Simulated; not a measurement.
# Ir4Y2Si4, PBE: a self-consistent calculation at fixed positions

Program: an electronic-structure code (development build), plane waves with its own PAW datasets. The cell is a slab in vacuum. It was generated, and needn't be a real material.

## Input

Lengths are in Å, energies in eV and positions fractional. Keys for the starting density, mixing and convergence are left out.

```yaml
crystal:
  lattice:
    - [9.789305, 0.0, 0.0]
    - [-0.001352, 4.099642, 0.0]
    - [0.0, 0.0, 13.940468]
  atoms:
    - { symbol: Ir, position: [0.005322, 0.768608, 0.067599] }
    - { symbol: Ir, position: [0.993712, 0.242072, 0.220584] }
    - { symbol: Ir, position: [0.626463, 0.238583, 0.077832] }
    - { symbol: Ir, position: [0.377608, 0.727922, 0.218672] }
    - { symbol: "Y", position: [0.253956, 0.264883, 0.074522] }
    - { symbol: "Y", position: [0.74425, 0.716386, 0.23291] }
    - { symbol: Si, position: [0.495533, 0.727497, 0.074543] }
    - { symbol: Si, position: [0.500132, 0.240803, 0.228501] }
    - { symbol: Si, position: [0.857272, 0.232929, 0.07338] }
    - { symbol: Si, position: [0.135369, 0.76303, 0.213377] }
kpoints:
  mp_grid: { grid: [2, 5, 1], shift: [0.5, 0.0, 0.0] }
magnetization:
  spin_polarized: false
scf:
  occupations: { method: fermi_dirac }
  lower_state_search: "off"
hamiltonian:
  pseudopotentials: { kind: paw }
  xc: pbe
basis:
  ecutwfc: 420
```

## Result

- Free energy: -57982.8317 eV per cell, -5798.2832 eV per atom (its zero depends on the PAW datasets)
- Energy extrapolated to zero smearing: -57982.7139 eV per cell
- Valence electrons: 106
- k-points at the start of the run: 5
- Spin: not polarised

Electrons near each atom are the smooth valence density's integral over a sphere (radii in Å: Ir 1.40, Y 1.40, Si 1.40). The spheres may overlap, only waves up to 11 Å⁻¹ are summed, and the values aren't ionic charges.

| Atom | Electrons |
|---|---|
| Ir 1 | 15.94 |
| Ir 2 | 15.94 |
| Ir 3 | 16.18 |
| Ir 4 | 16.23 |
| Y 5 | 8.77 |
| Y 6 | 8.72 |
| Si 7 | 3.67 |
| Si 8 | 3.62 |
| Si 9 | 3.73 |
| Si 10 | 3.70 |

Long-wave Fourier components of the smooth valence density, as its integral over the cell times exp(-iG·r), in electrons:

| h k l | d, Å | Re | Im |
|---|---|---|---|
| 0 0 1 | 13.941 | 54.6 | -73.0 |
| 1 0 0 | 9.789 | 6.20 | 0.38 |
| 1 0 1 | 8.011 | 2.63 | -1.73 |
| 1 0 -1 | 8.011 | 5.24 | 5.18 |
| 0 0 2 | 6.970 | -15.5 | -52.4 |
| 1 0 2 | 5.678 | 0.94 | 1.49 |
| 1 0 -2 | 5.678 | 0.32 | 6.77 |
| 2 0 0 | 4.895 | 16.4 | 0.04 |
| 0 0 3 | 4.647 | -12.4 | -4.70 |
| 2 0 1 | 4.618 | 14.8 | -19.0 |
| 2 0 -1 | 4.618 | 2.87 | 2.99 |
| 1 0 3 | 4.198 | 5.50 | 3.05 |
| 1 0 -3 | 4.198 | -3.30 | 3.56 |
| 0 1 0 | 4.100 | -0.63 | -0.35 |

This state isn't known to be the ground state.
